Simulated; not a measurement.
# MoO3Sr, PBE +U with spin-orbit coupling: a self-consistent calculation at fixed positions

Program: an electronic-structure code (development build), plane waves with its own PAW datasets. The cell is a known structure type with other elements put in, at an estimated volume, with no exact symmetry. It was generated, and needn't be a real material.

## Input

Lengths are in Å, energies in eV and positions fractional. Keys for the starting density, mixing and convergence are left out.

```yaml
crystal:
  lattice:
    - [4.02016318, 0.0, 0.0]
    - [0.0, 4.02016318, 0.0]
    - [0.0, 0.0, 4.02016318]
  atoms:
    - { symbol: Mo, position: [0.995118318, 0.004000565, 0.973285065] }
    - { symbol: O, position: [0.516989926, 0.019921823, 0.013007467] }
    - { symbol: O, position: [0.992795317, 0.500435361, 0.988338684] }
    - { symbol: O, position: [0.009162201, 0.982092015, 0.515407843] }
    - { symbol: Sr, position: [0.501689149, 0.494995992, 0.51126846] }
kpoints:
  mp_grid: { grid: [5, 5, 5], shift: [0.0, 0.0, 0.0] }
magnetization:
  noncollinear: true
  spin_orbit: true
scf:
  occupations: { method: fermi_dirac, width: 0.0336 }
hamiltonian:
  pseudopotentials: { kind: paw_fr }
  xc: pbe
  hubbard:
    projectors: all-electron-ortho-atomic
    sites: [{ species: Mo, l: d, u_eff: 2.3 }]
basis:
  ecutwfc: 420
```

## Result

- Free energy: -10205.7758 eV per cell, -2041.1552 eV per atom (its zero depends on the PAW datasets)
- Energy extrapolated to zero smearing: -10205.7727 eV per cell
- Valence electrons: 42
- k-points at the start of the run: 63
- Spin: spinor wavefunctions, with every site's spin moment under 0.01 μB

Electrons near each atom are the smooth valence density's integral over a sphere (radii in Å: Mo 1.40, O 0.95, Sr 1.40). The spheres may overlap, only waves up to 11 Å⁻¹ are summed, and the values aren't ionic charges.

| Atom | Electrons |
|---|---|
| Mo 1 | 13.43 |
| O 2 | 5.74 |
| O 3 | 5.73 |
| O 4 | 5.77 |
| Sr 5 | 8.02 |

Eigenvalues of the Hubbard occupation matrices (spin and orbital together):

- Mo 1 4d: 0.33 0.33 0.34 0.34 0.48 0.48 0.55 0.55 0.58 0.58

Long-wave Fourier components of the smooth valence density, as the integral over the cell of the density times exp(-iG·r), in electrons:

| h k l | d, Å | Re | Im |
|---|---|---|---|
| 0 0 1 | 4.020 | 8.58 | 2.52 |
| 0 1 0 | 4.020 | 8.58 | -0.49 |
| 1 0 0 | 4.020 | 8.69 | 0.85 |
| 0 1 1 | 2.843 | 7.03 | -0.41 |
| 0 1 -1 | 2.843 | 7.11 | -1.71 |
| 1 0 1 | 2.843 | 7.11 | 3.09 |
| 1 0 -1 | 2.843 | 7.11 | -0.92 |
| 1 1 0 | 2.843 | 7.28 | 1.19 |
| 1 -1 0 | 2.843 | 7.11 | -0.81 |
| 1 1 1 | 2.321 | -8.38 | 2.01 |
| 1 1 -1 | 2.321 | -8.48 | -1.10 |
| 1 -1 1 | 2.321 | -8.46 | 2.38 |
| 1 -1 -1 | 2.321 | -8.49 | -0.73 |
| 0 0 2 | 2.010 | 15.4 | 0.48 |

A later search on this cell and these settings reached a state 11 meV per atom lower, so the state above isn't the ground state.
